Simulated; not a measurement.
# Ga2O4Cu2, r2SCAN: a self-consistent calculation at fixed positions

Program: an electronic-structure code (development build), plane waves with its own PAW datasets. The cell matches entry 1537363 of the Crystallography Open Database, at 0.980 times its volume per atom.

## Input

Lengths are in Å, energies in eV and positions fractional. Keys for the starting density, mixing and convergence are left out.

```yaml
crystal:
  lattice:
    - [11.08920299, 2.90919658, 0.0]
    - [10.3259875, 4.26368206, 2.5746429]
    - [11.08920299, 1.35448548, 2.5746429]
  atoms:
    - { symbol: Ga, position: [0.25, 0.25, 0.25] }
    - { symbol: Ga, position: [0.75, 0.75, 0.75] }
    - { symbol: O, position: [0.055, 0.055, 0.055] }
    - { symbol: O, position: [0.555, 0.555, 0.555] }
    - { symbol: O, position: [0.445, 0.445, 0.445] }
    - { symbol: O, position: [0.945, 0.945, 0.945] }
    - { symbol: Cu, position: [0.0, 0.0, 0.0] }
    - { symbol: Cu, position: [0.5, 0.5, 0.5] }
kpoints:
  mp_grid: { grid: [7, 7, 7], shift: [0.5, 0.5, 0.5] }
magnetization:
  spin_polarized: true
scf:
  occupations: { method: fermi_dirac, width: 0.0319 }
hamiltonian:
  pseudopotentials: { kind: paw }
  xc: r2scan
basis:
  ecutwfc: 500
```

## Result

- Free energy: -23118.9456 eV per cell, -2889.8682 eV per atom (its zero depends on the PAW datasets)
- Energy extrapolated to zero smearing: -23118.9456 eV per cell
- Valence electrons: 88
- k-points at the start of the run: 44
- Spin: collinear, with every site's spin moment under 0.01 μB

Electrons near each atom are the smooth valence density's integral over a sphere (radii in Å: Ga 1.40, O 0.95, Cu 1.40). The spheres may overlap, only waves up to 11 Å⁻¹ are summed, and the values aren't ionic charges.

| Atom | Electrons |
|---|---|
| Ga 1 | 12.90 |
| Ga 2 | 12.90 |
| O 3 | 5.80 |
| O 4 | 5.80 |
| O 5 | 5.80 |
| O 6 | 5.80 |
| Cu 7 | 18.85 |
| Cu 8 | 18.85 |

Long-wave Fourier components of the smooth valence density, as its integral over the cell times exp(-iG·r), in electrons:

| h k l | d, Å | Re | Im |
|---|---|---|---|
| 2 2 2 | 5.666 | 1.40 | 0.00 |
| 4 4 4 | 2.833 | 36.7 | 0.00 |
| 1 0 1 | 2.575 | 22.8 | 0.00 |
| 1 1 0 | 2.575 | 22.8 | 0.00 |
| 0 1 1 | 2.575 | 22.8 | 0.00 |
| 1 2 1 | 2.490 | 45.6 | 0.00 |
| 1 1 2 | 2.490 | 45.6 | 0.00 |
| 2 1 1 | 2.490 | 45.6 | 0.00 |
| 3 3 2 | 2.221 | 26.8 | 0.00 |
| 3 2 3 | 2.221 | 26.8 | 0.00 |
| 2 3 3 | 2.221 | 26.8 | 0.00 |
| 3 4 3 | 2.068 | -3.03 | 0.00 |
| 3 3 4 | 2.068 | -3.03 | 0.00 |
| 4 3 3 | 2.068 | -3.03 | 0.00 |

This state isn't known to be the ground state.
